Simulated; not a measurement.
# Ni5Nd2B4, PBE: a self-consistent calculation at fixed positions

Program: an electronic-structure code (development build), plane waves with its own PAW datasets. The cell is strained, with displaced atoms. It was generated, and needn't be a real material.

## Input

Lengths are in Å, energies in eV and positions fractional. Keys for the starting density, mixing and convergence are left out.

```yaml
crystal:
  lattice:
    - [-0.004251, 5.063574, -0.005016]
    - [4.807146, -2.535866, 0.010704]
    - [0.917158, 2.536406, -5.432436]
  atoms:
    - { symbol: Ni, position: [0.498309, 0.516623, 0.48022] }
    - { symbol: Nd, position: [0.056885, 0.787762, 0.655507] }
    - { symbol: Nd, position: [0.929188, 0.194957, 0.348974] }
    - { symbol: Ni, position: [0.50215, 0.283384, 0.842835] }
    - { symbol: Ni, position: [0.020764, 0.719409, 0.10911] }
    - { symbol: Ni, position: [0.568713, 0.73549, 0.118863] }
    - { symbol: Ni, position: [0.926081, 0.247323, 0.865569] }
    - { symbol: B, position: [0.436714, 0.06176, 0.15254] }
    - { symbol: B, position: [0.553509, 0.931114, 0.851976] }
    - { symbol: B, position: [0.319395, 0.588547, 0.868816] }
    - { symbol: B, position: [0.610971, 0.39282, 0.174027] }
kpoints:
  mp_grid: { grid: [5, 4, 4], shift: [0.5, 0.5, 0.0] }
magnetization:
  spin_polarized: false
scf:
  occupations: { method: methfessel_paxton, width: 0.0651 }
  lower_state_search: "off"
hamiltonian:
  pseudopotentials: { kind: paw }
  xc: pbe
basis:
  ecutwfc: 420
```

## Result

- Free energy: -44484.6065 eV per cell, -4044.0551 eV per atom (its zero depends on the PAW datasets)
- Energy extrapolated to zero smearing: -44484.6037 eV per cell
- Valence electrons: 130
- k-points at the start of the run: 40
- Spin: not polarised

Electrons near each atom are the smooth valence density's integral over a sphere (radii in Å: Ni 1.38, Nd 1.40, B 1.15). The spheres may overlap, only waves up to 11 Å⁻¹ are summed, and the values aren't ionic charges.

| Atom | Electrons |
|---|---|
| Ni 1 | 18.03 |
| Nd 2 | 11.68 |
| Nd 3 | 11.63 |
| Ni 4 | 18.10 |
| Ni 5 | 18.42 |
| Ni 6 | 18.30 |
| Ni 7 | 18.37 |
| B 8 | 3.26 |
| B 9 | 3.43 |
| B 10 | 3.21 |
| B 11 | 3.51 |

Long-wave Fourier components of the smooth valence density, as the integral over the cell of the density times exp(-iG·r), in electrons:

| h k l | d, Å | Re | Im |
|---|---|---|---|
| 0 0 1 | 5.431 | 21.6 | 2.17 |
| 0 1 0 | 4.739 | -17.3 | 1.84 |
| 1 -1 0 | 4.249 | 9.80 | -0.71 |
| 1 0 1 | 4.248 | 9.38 | 7.25 |
| 1 -1 1 | 4.027 | -5.16 | -9.29 |
| 1 0 0 | 4.017 | -5.33 | 11.4 |
| 0 1 1 | 3.905 | 34.4 | 4.63 |
| 0 1 -1 | 3.310 | -19.4 | 1.31 |
| 1 0 2 | 2.928 | -15.8 | -5.79 |
| 1 -1 -1 | 2.925 | -22.9 | 4.33 |
| 0 0 2 | 2.716 | 3.76 | 2.73 |
| 1 -1 2 | 2.714 | -2.67 | 1.70 |
| 1 0 -1 | 2.708 | 4.32 | 5.98 |
| 1 -2 0 | 2.693 | -23.6 | -3.27 |

This state isn't known to be the ground state. Spin polarisation was switched off, and a magnetic state may lie much lower.
